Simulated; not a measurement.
# Tl4Se4, r2SCAN50: a self-consistent calculation at fixed positions

Program: an electronic-structure code (development build), plane waves with its own PAW datasets. The cell is a crystal's, with a point defect. It was generated, and needn't be a real material. It carries a charge of +2 e.

## Input

Lengths are in Å, energies in eV and positions fractional. Keys for the starting density, mixing and convergence are left out.

```yaml
crystal:
  lattice:
    - [2.057028, 3.674246, 0.089351]
    - [-2.073554, 3.683787, 0.075342]
    - [0.058559, 0.397482, 17.396681]
  atoms:
    - { symbol: Tl, position: [0.308652, 0.345724, 0.178907] }
    - { symbol: Tl, position: [0.640147, 0.713287, 0.665551] }
    - { symbol: Se, position: [0.318745, 0.346633, 0.351291] }
    - { symbol: Tl, position: [0.68387, 0.62921, 0.834406] }
    - { symbol: Se, position: [0.310089, 0.370581, 0.60597] }
    - { symbol: Tl, position: [0.644962, 0.727362, 0.111171] }
    - { symbol: Se, position: [0.394232, 0.345674, 0.904787] }
    - { symbol: Se, position: [0.65595, 0.628027, 0.414936] }
kpoints:
  mp_grid: { grid: [3, 3, 1], shift: [0, 0, 0] }
magnetization:
  spin_polarized: false
scf:
  occupations: { method: fermi_dirac, width: 0.0607 }
hamiltonian:
  pseudopotentials: { kind: paw }
  xc: r2scan50
total_charge: 2
basis:
  ecutwfc: 500
```

## Result

The hybrid ran on the mesh above. Its free energy and density were then corrected to a 5×5×1 mesh, by adding the change that an r2SCAN run showed between the two meshes.

- Free energy: -67729.2673 eV per cell, -8466.1584 eV per atom (its zero depends on the PAW datasets)
- Valence electrons: 114
- k-points at the start of the run: 5
- Spin: not polarised

Electrons near each atom are the smooth valence density's integral over a sphere (radii in Å: Tl 1.40, Se 1.40). The spheres may overlap, only waves up to 11 Å⁻¹ are summed, and the values aren't ionic charges.

| Atom | Electrons |
|---|---|
| Tl 1 | 11.35 |
| Tl 2 | 11.24 |
| Se 3 | 14.65 |
| Tl 4 | 11.22 |
| Se 5 | 14.92 |
| Tl 6 | 11.30 |
| Se 7 | 14.91 |
| Se 8 | 14.55 |

Long-wave Fourier components of the smooth valence density, as the integral over the cell of the density times exp(-iG·r), in electrons:

| h k l | d, Å | Re | Im |
|---|---|---|---|
| 0 0 1 | 17.383 | -7.12 | 0.30 |
| 0 0 2 | 8.692 | -4.88 | 6.24 |
| 0 0 3 | 5.794 | 0.82 | 1.82 |
| 0 0 4 | 4.346 | -59.2 | 12.5 |
| 1 1 0 | 3.676 | -33.2 | 8.60 |
| 1 1 1 | 3.630 | 6.98 | 6.62 |
| 0 1 0 | 3.608 | -43.4 | -4.77 |
| 1 0 0 | 3.594 | -41.9 | -7.03 |
| 1 1 -1 | 3.564 | 0.66 | -0.14 |
| 0 1 1 | 3.545 | 2.02 | -1.47 |
| 1 0 1 | 3.539 | -6.75 | 0.63 |
| 0 1 -1 | 3.522 | 12.4 | 0.21 |
| 1 0 -1 | 3.500 | 7.16 | 4.86 |
| 0 0 5 | 3.477 | 9.47 | -0.04 |

This state isn't known to be the ground state.
